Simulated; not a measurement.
# Pd4Tb2Si4, PBE +U: a self-consistent calculation at fixed positions

Program: an electronic-structure code (development build), plane waves with its own PAW datasets. The cell is a known structure type with other elements put in, at an estimated volume. It was generated, and needn't be a real material.

## Input

Lengths are in Å, energies in eV and positions fractional. Keys for the starting density, mixing and convergence are left out.

```yaml
crystal:
  lattice:
    - [4.16642127, 4.16642127, 0.0]
    - [-4.16642127, 4.16642127, 0.0]
    - [2.08321113, 2.08321113, -4.79830247]
  atoms:
    - { symbol: Pd, position: [0.0, 0.75, 0.5] }
    - { symbol: Pd, position: [0.5, 0.25, 0.5] }
    - { symbol: Pd, position: [0.0, 0.25, 0.5] }
    - { symbol: Pd, position: [0.5, 0.75, 0.5] }
    - { symbol: Tb, position: [0.0, 0.0, 0.0] }
    - { symbol: Tb, position: [0.5, 0.5, 0.0] }
    - { symbol: Si, position: [0.371, 0.0, 0.258] }
    - { symbol: Si, position: [0.871, 0.5, 0.258] }
    - { symbol: Si, position: [0.129, 0.5, 0.742] }
    - { symbol: Si, position: [0.629, 0.0, 0.742] }
kpoints:
  mp_grid: { grid: [4, 3, 4], shift: [0.0, 0.5, 0.5] }
magnetization:
  spin_polarized: true
scf:
  occupations: { method: fermi_dirac }
hamiltonian:
  pseudopotentials: { kind: paw }
  xc: pbe
  hubbard:
    projectors: all-electron-ortho-atomic
    sites: [{ species: Pd, l: d, u_eff: 1.79 }]
basis:
  ecutwfc: 420
```

## Result

- Free energy: -50328.5673 eV per cell, -5032.8567 eV per atom (its zero depends on the PAW datasets)
- Energy extrapolated to zero smearing: -50328.3294 eV per cell
- Valence electrons: 126
- k-points at the start of the run: 12
- Spin: collinear
- Total spin moment of the cell: about 12.0 μB

Electrons near each atom are the smooth valence density's integral over a sphere (radii in Å: Pd 1.40, Tb 1.40, Si 1.40). The spheres may overlap, only waves up to 11 Å⁻¹ are summed, and the values aren't ionic charges. The spin moments are the program's own, from other spheres that don't overlap.

| Atom | Electrons | Spin moment, μB |
|---|---|---|
| Pd 1 | 17.73 | 0.01 |
| Pd 2 | 17.73 | 0.01 |
| Pd 3 | 17.73 | 0.01 |
| Pd 4 | 17.73 | 0.01 |
| Tb 5 | 16.72 | 5.89 |
| Tb 6 | 16.72 | 5.89 |
| Si 7 | 3.79 | 0.00 |
| Si 8 | 3.79 | 0.00 |
| Si 9 | 3.79 | 0.00 |
| Si 10 | 3.79 | 0.00 |

Long-wave Fourier components of the smooth valence density, as its integral over the cell times exp(-iG·r), in electrons:

| h k l | d, Å | Re | Im |
|---|---|---|---|
| 0 0 1 | 4.798 | -30.4 | 0.00 |
| 1 1 0 | 3.822 | 22.0 | 0.00 |
| 1 -1 0 | 3.822 | 22.0 | 0.00 |
| 1 -1 1 | 3.822 | 22.0 | 0.00 |
| 1 1 1 | 3.822 | 22.0 | 0.00 |
| 2 0 1 | 2.946 | -19.4 | 0.00 |
| 0 2 0 | 2.946 | -19.4 | 0.00 |
| 1 1 -1 | 2.537 | 21.6 | 0.00 |
| 1 -1 2 | 2.537 | 21.6 | 0.00 |
| 1 -1 -1 | 2.537 | 21.6 | 0.00 |
| 1 1 2 | 2.537 | 21.6 | 0.00 |
| 2 0 0 | 2.511 | 59.2 | 0.00 |
| 0 2 -1 | 2.511 | 59.1 | 0.00 |
| 2 0 2 | 2.511 | 59.2 | 0.00 |

This state isn't known to be the ground state. An open f shell has many self-consistent states, and a run often ends in a higher one.
